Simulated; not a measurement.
# La2Os4, r2SCAN: a self-consistent calculation at fixed positions

Program: an electronic-structure code (development build), plane waves with its own PAW datasets. The cell is strained, with displaced atoms. It was generated, and needn't be a real material.

## Input

Lengths are in Å, energies in eV and positions fractional. Keys for the starting density, mixing and convergence are left out.

```yaml
crystal:
  lattice:
    - [-0.028287, 3.901527, 3.893108]
    - [3.892052, -0.01314, 3.877961]
    - [3.887425, 3.881753, -0.008513]
  atoms:
    - { symbol: La, position: [0.008948, 0.008677, 0.978109] }
    - { symbol: La, position: [0.233935, 0.264429, 0.281044] }
    - { symbol: Os, position: [0.618326, 0.602511, 0.640632] }
    - { symbol: Os, position: [0.066689, 0.627084, 0.636257] }
    - { symbol: Os, position: [0.610193, 0.61437, 0.107844] }
    - { symbol: Os, position: [0.633254, 0.132021, 0.625204] }
kpoints:
  mp_grid: { grid: [4, 4, 4], shift: [0.0, 0.5, 0.0] }
magnetization:
  spin_polarized: false
scf:
  occupations: { method: cold, width: 0.0569 }
  lower_state_search: "off"
hamiltonian:
  pseudopotentials: { kind: paw }
  xc: r2scan
basis:
  ecutwfc: 500
```

## Result

- Free energy: -58119.4697 eV per cell, -9686.5783 eV per atom (its zero depends on the PAW datasets)
- Energy extrapolated to zero smearing: -58119.4686 eV per cell
- Valence electrons: 86
- k-points at the start of the run: 32
- Spin: not polarised

Electrons near each atom are the smooth valence density's integral over a sphere (radii in Å: La 1.40, Os 1.40). The spheres may overlap, only waves up to 11 Å⁻¹ are summed, and the values aren't ionic charges.

| Atom | Electrons |
|---|---|
| La 1 | 8.38 |
| La 2 | 8.39 |
| Os 3 | 14.98 |
| Os 4 | 14.99 |
| Os 5 | 14.93 |
| Os 6 | 14.91 |

Long-wave Fourier components of the smooth valence density, as its integral over the cell times exp(-iG·r), in electrons:

| h k l | d, Å | Re | Im |
|---|---|---|---|
| 1 0 0 | 4.524 | -8.11 | 13.2 |
| 0 1 0 | 4.501 | -13.3 | 8.12 |
| 0 0 1 | 4.494 | -9.58 | 14.1 |
| 1 1 1 | 4.481 | -5.57 | -13.1 |
| 0 1 1 | 3.904 | -1.70 | 2.04 |
| 1 0 1 | 3.898 | -6.84 | 0.35 |
| 1 1 0 | 3.890 | 1.00 | -1.12 |
| 1 -1 0 | 2.770 | 7.20 | -3.07 |
| 1 0 -1 | 2.764 | 7.18 | -2.36 |
| 2 1 1 | 2.756 | 7.78 | -4.84 |
| 0 1 -1 | 2.751 | 6.32 | 2.89 |
| 1 2 1 | 2.747 | 5.97 | 3.21 |
| 1 1 2 | 2.747 | 6.67 | -2.74 |
| 1 -1 -1 | 2.363 | 8.83 | 12.7 |

This state isn't known to be the ground state.
